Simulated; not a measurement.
# Bi2K6, r2SCAN: a self-consistent calculation at fixed positions

Program: an electronic-structure code (development build), plane waves with its own PAW datasets. The cell is a known structure type with other elements put in, at an estimated volume. It was generated, and needn't be a real material.

## Input

Lengths are in Å, energies in eV and positions fractional. Keys for the starting density, mixing and convergence are left out.

```yaml
crystal:
  lattice:
    - [6.198226, 0.0, 0.0]
    - [-3.099113, 5.367826, 0.0]
    - [0.0, 0.0, 10.984558]
  atoms:
    - { symbol: Bi, position: [0.3333, 0.6667, 0.25] }
    - { symbol: Bi, position: [0.6666, 0.3333, 0.75] }
    - { symbol: K, position: [0.0, 0.0, 0.25] }
    - { symbol: K, position: [0.0, 0.0, 0.75] }
    - { symbol: K, position: [0.3333, 0.6667, 0.583] }
    - { symbol: K, position: [0.6666, 0.3333, 0.083] }
    - { symbol: K, position: [0.3333, 0.6667, 0.917] }
    - { symbol: K, position: [0.6667, 0.3334, 0.417] }
kpoints:
  mp_grid: { grid: [4, 4, 2], shift: [0.0, 0.0, 0.5] }
magnetization:
  spin_polarized: false
scf:
  occupations: { method: fermi_dirac, width: 0.1154 }
  lower_state_search: "off"
hamiltonian:
  pseudopotentials: { kind: paw }
  xc: r2scan
basis:
  ecutwfc: 500
```

## Result

- Free energy: -34081.0975 eV per cell, -4260.1372 eV per atom (its zero depends on the PAW datasets)
- Energy extrapolated to zero smearing: -34081.0904 eV per cell
- Valence electrons: 84
- k-points at the start of the run: 16
- Spin: not polarised

Electrons near each atom are the smooth valence density's integral over a sphere (radii in Å: Bi 1.40, K 1.40). The spheres may overlap, only waves up to 11 Å⁻¹ are summed, and the values aren't ionic charges.

| Atom | Electrons |
|---|---|
| Bi 1 | 12.89 |
| Bi 2 | 12.89 |
| K 3 | 7.84 |
| K 4 | 7.84 |
| K 5 | 7.82 |
| K 6 | 7.82 |
| K 7 | 7.82 |
| K 8 | 7.82 |

Long-wave Fourier components of the smooth valence density, as its integral over the cell times exp(-iG·r), in electrons:

| h k l | d, Å | Re | Im |
|---|---|---|---|
| 0 0 2 | 5.492 | -25.0 | 0.00 |
| 0 1 0 | 5.368 | -12.4 | 0.00 |
| 1 0 0 | 5.368 | -12.4 | -0.01 |
| 1 -1 0 | 5.368 | -12.4 | -0.01 |
| 0 1 1 | 4.823 | 8.52 | 0.00 |
| 0 1 -1 | 4.823 | -8.52 | 0.00 |
| 1 0 1 | 4.823 | -8.52 | -0.01 |
| 1 0 -1 | 4.823 | 8.52 | 0.00 |
| 1 -1 1 | 4.823 | 8.52 | 0.00 |
| 1 -1 -1 | 4.823 | -8.52 | 0.00 |
| 0 1 2 | 3.839 | -8.31 | 0.00 |
| 0 1 -2 | 3.839 | -8.30 | 0.00 |
| 1 0 2 | 3.839 | -8.30 | 0.00 |
| 1 0 -2 | 3.839 | -8.29 | 0.00 |

This state isn't known to be the ground state.
